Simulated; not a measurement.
# Cl6FeMg2, ωPBEh: a self-consistent calculation at fixed positions

Program: an electronic-structure code (development build), plane waves with its own PAW datasets. The cell is a known structure type with other elements put in, at an estimated volume. It was generated, and needn't be a real material.

## Input

Lengths are in Å, energies in eV and positions fractional. Keys for the starting density, mixing and convergence are left out.

```yaml
crystal:
  lattice:
    - [6.817277, 0.0, 0.0]
    - [-3.408639, 5.903936, 0.0]
    - [0.0, 0.0, 5.527028]
  atoms:
    - { symbol: Cl, position: [0.17, 0.83, 0.25] }
    - { symbol: Cl, position: [0.17, 0.34, 0.25] }
    - { symbol: Cl, position: [0.66, 0.83, 0.25] }
    - { symbol: Cl, position: [0.83, 0.17, 0.75] }
    - { symbol: Cl, position: [0.34, 0.17, 0.75] }
    - { symbol: Cl, position: [0.83, 0.66, 0.75] }
    - { symbol: Fe, position: [0.0, 0.0, 0.0] }
    - { symbol: Mg, position: [0.6667, 0.3333, 0.25] }
    - { symbol: Mg, position: [0.3333, 0.6667, 0.75] }
kpoints:
  mp_grid: { grid: [2, 2, 2], shift: [0, 0, 0] }
magnetization:
  spin_polarized: false
scf:
  occupations: { method: fermi_dirac }
hamiltonian:
  pseudopotentials: { kind: paw }
  xc: wpbeh
basis:
  ecutwfc: 420
```

## Result

The hybrid ran on the mesh above. Its free energy and density were then corrected to a 3×3×3 mesh, by adding the change that a PBE run showed between the two meshes.

- Free energy: -14820.6038 eV per cell, -1646.7338 eV per atom (its zero depends on the PAW datasets)
- Valence electrons: 78
- k-points at the start of the run: 6
- Spin: not polarised

Electrons near each atom are the smooth valence density's integral over a sphere (radii in Å: Cl 1.28, Fe 1.40, Mg 1.40). The spheres may overlap, only waves up to 11 Å⁻¹ are summed, and the values aren't ionic charges.

| Atom | Electrons |
|---|---|
| Cl 1 | 6.20 |
| Cl 2 | 6.19 |
| Cl 3 | 6.19 |
| Cl 4 | 6.20 |
| Cl 5 | 6.19 |
| Cl 6 | 6.19 |
| Fe 7 | 15.33 |
| Mg 8 | 8.17 |
| Mg 9 | 8.17 |

Long-wave Fourier components of the smooth valence density, as its integral over the cell times exp(-iG·r), in electrons:

| h k l | d, Å | Re | Im |
|---|---|---|---|
| 0 1 0 | 5.904 | 11.1 | 0.00 |
| 1 0 0 | 5.904 | 11.1 | 0.00 |
| 1 -1 0 | 5.904 | 11.1 | 0.00 |
| 0 0 1 | 5.527 | 14.3 | 0.00 |
| 0 1 1 | 4.035 | 8.62 | 0.00 |
| 0 1 -1 | 4.035 | 17.1 | 0.00 |
| 1 0 1 | 4.035 | 17.1 | 0.00 |
| 1 0 -1 | 4.035 | 8.62 | 0.00 |
| 1 -1 1 | 4.035 | 8.63 | 0.00 |
| 1 -1 -1 | 4.035 | 17.1 | 0.00 |
| 1 1 0 | 3.409 | 18.1 | 0.00 |
| 1 -2 0 | 3.409 | 18.1 | 0.00 |
| 2 -1 0 | 3.409 | 18.1 | 0.00 |
| 0 2 0 | 2.952 | -5.88 | 0.00 |

This state isn't known to be the ground state.
